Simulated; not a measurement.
# YCl6LiCs2, PBE: a self-consistent calculation at fixed positions

Program: an electronic-structure code (development build), plane waves with its own PAW datasets. The cell matches entry 4344486 of the Crystallography Open Database, at 1.016 times its volume per atom.

## Input

Lengths are in Å, energies in eV and positions fractional. Keys for the starting density, mixing and convergence are left out.

```yaml
crystal:
  lattice:
    - [0.0, 5.27132, 5.27132]
    - [5.27132, 0.0, 5.27132]
    - [5.27132, 5.27132, 0.0]
  atoms:
    - { symbol: "Y", position: [0.0, 0.0, 0.0] }
    - { symbol: Cl, position: [0.74954, 0.25046, 0.25046] }
    - { symbol: Cl, position: [0.25046, 0.74954, 0.25046] }
    - { symbol: Cl, position: [0.25046, 0.74954, 0.74954] }
    - { symbol: Cl, position: [0.74954, 0.25046, 0.74954] }
    - { symbol: Cl, position: [0.25046, 0.25046, 0.74954] }
    - { symbol: Cl, position: [0.74954, 0.74954, 0.25046] }
    - { symbol: Li, position: [0.5, 0.5, 0.5] }
    - { symbol: Cs, position: [0.25, 0.25, 0.25] }
    - { symbol: Cs, position: [0.75, 0.75, 0.75] }
kpoints:
  mp_grid: { grid: [3, 3, 3], shift: [0.0, 0.0, 0.0] }
magnetization:
  spin_polarized: false
scf:
  occupations: { method: fermi_dirac }
  lower_state_search: "off"
hamiltonian:
  pseudopotentials: { kind: paw }
  xc: pbe
basis:
  ecutwfc: 420
```

## Result

- Free energy: -21893.3712 eV per cell, -2189.3371 eV per atom (its zero depends on the PAW datasets)
- Energy extrapolated to zero smearing: -21893.3712 eV per cell
- Valence electrons: 74
- k-points at the start of the run: 4
- Spin: not polarised

Electrons near each atom are the smooth valence density's integral over a sphere (radii in Å: Y 1.40, Cl 1.28, Li 1.40, Cs 1.40). The spheres may overlap, only waves up to 11 Å⁻¹ are summed, and the values aren't ionic charges.

| Atom | Electrons |
|---|---|
| Y 1 | 8.81 |
| Cl 2 | 6.24 |
| Cl 3 | 6.24 |
| Cl 4 | 6.24 |
| Cl 5 | 6.24 |
| Cl 6 | 6.24 |
| Cl 7 | 6.24 |
| Li 8 | 2.49 |
| Cs 9 | 6.68 |
| Cs 10 | 6.68 |

Long-wave Fourier components of the smooth valence density, as its integral over the cell times exp(-iG·r), in electrons:

| h k l | d, Å | Re | Im |
|---|---|---|---|
| 0 1 0 | 6.087 | 6.12 | 0.00 |
| 1 0 0 | 6.087 | 6.12 | 0.00 |
| 0 0 1 | 6.087 | 6.12 | 0.00 |
| 1 1 1 | 6.087 | 6.12 | 0.00 |
| 0 1 1 | 5.271 | 9.72 | 0.00 |
| 1 0 1 | 5.271 | 9.72 | 0.00 |
| 1 1 0 | 5.271 | 9.72 | 0.00 |
| 1 -1 0 | 3.727 | 7.78 | 0.00 |
| 1 2 1 | 3.727 | 7.78 | 0.00 |
| 2 1 1 | 3.727 | 7.78 | 0.00 |
| 0 1 -1 | 3.727 | 7.78 | 0.00 |
| 1 0 -1 | 3.727 | 7.78 | 0.00 |
| 1 1 2 | 3.727 | 7.78 | 0.00 |
| 0 2 1 | 3.179 | 3.71 | 0.00 |

This state isn't known to be the ground state.
